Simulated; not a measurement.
# Se4Tl2Pd2, revPBE +U: a self-consistent calculation at fixed positions

Program: an electronic-structure code (development build), plane waves with its own PAW datasets. The cell is a known structure type with other elements put in, then strained and with its atoms displaced. It was generated, and needn't be a real material.

## Input

Lengths are in Å, energies in eV and positions fractional. Keys for the starting density, mixing and convergence are left out.

```yaml
crystal:
  lattice:
    - [0.002521, 5.971938, 0.009682]
    - [5.982773, 0.002521, 0.000108]
    - [2.99254, 2.977601, -5.919116]
  atoms:
    - { symbol: Se, position: [0.309791, 0.374848, 0.782401] }
    - { symbol: Se, position: [0.673711, 0.119767, 0.225097] }
    - { symbol: Se, position: [0.894214, 0.893564, 0.752563] }
    - { symbol: Se, position: [0.113328, 0.6178, 0.239456] }
    - { symbol: Tl, position: [0.504315, 0.527435, 0.019443] }
    - { symbol: Tl, position: [0.284119, 0.754565, 0.497951] }
    - { symbol: Pd, position: [0.997045, 0.99611, 0.017158] }
    - { symbol: Pd, position: [0.715997, 0.247965, 0.492262] }
kpoints:
  mp_grid: { grid: [4, 4, 3], shift: [0.0, 0.0, 0.5] }
magnetization:
  spin_polarized: false
scf:
  occupations: { method: gaussian, width: 0.0109 }
  lower_state_search: "off"
hamiltonian:
  pseudopotentials: { kind: paw }
  xc: revpbe
  hubbard:
    projectors: all-electron-ortho-atomic
    sites: [{ species: Pd, l: d, u_eff: 0.57 }]
basis:
  ecutwfc: 420
```

## Result

- Free energy: -58759.0504 eV per cell, -7344.8813 eV per atom (its zero depends on the PAW datasets)
- Energy extrapolated to zero smearing: -58759.0502 eV per cell
- Valence electrons: 126
- k-points at the start of the run: 26
- Spin: not polarised

Electrons near each atom are the smooth valence density's integral over a sphere (radii in Å: Se 1.40, Tl 1.40, Pd 1.40). The spheres may overlap, only waves up to 11 Å⁻¹ are summed, and the values aren't ionic charges.

| Atom | Electrons |
|---|---|
| Se 1 | 15.16 |
| Se 2 | 15.25 |
| Se 3 | 15.02 |
| Se 4 | 15.11 |
| Tl 5 | 11.40 |
| Tl 6 | 11.44 |
| Pd 7 | 17.53 |
| Pd 8 | 17.13 |

Eigenvalues of the Hubbard occupation matrices (for one spin):

- Pd 7 4d: 0.87 0.90 0.92 0.96 0.97
- Pd 8 4d: 0.87 0.91 0.93 0.97 0.98

Long-wave Fourier components of the smooth valence density, as its integral over the cell times exp(-iG·r), in electrons:

| h k l | d, Å | Re | Im |
|---|---|---|---|
| 0 0 1 | 5.924 | 6.10 | -3.99 |
| 0 1 0 | 5.341 | 6.81 | -4.47 |
| 0 1 1 | 5.340 | 4.58 | 5.72 |
| 1 0 0 | 5.340 | 9.75 | 4.57 |
| 1 0 1 | 5.326 | 17.4 | -4.19 |
| 1 1 1 | 4.228 | 0.55 | -4.18 |
| 1 -1 0 | 4.225 | 0.00 | 9.09 |
| 1 1 0 | 3.445 | 40.5 | 45.3 |
| 1 -1 -1 | 3.443 | 41.6 | -39.8 |
| 1 1 2 | 3.438 | 39.9 | -49.4 |
| 1 -1 1 | 3.436 | 39.6 | 47.1 |
| 1 0 -1 | 3.299 | 1.73 | -6.52 |
| 0 1 -1 | 3.296 | 3.36 | 3.55 |
| 0 1 2 | 3.296 | 7.24 | -8.44 |

This state isn't known to be the ground state.
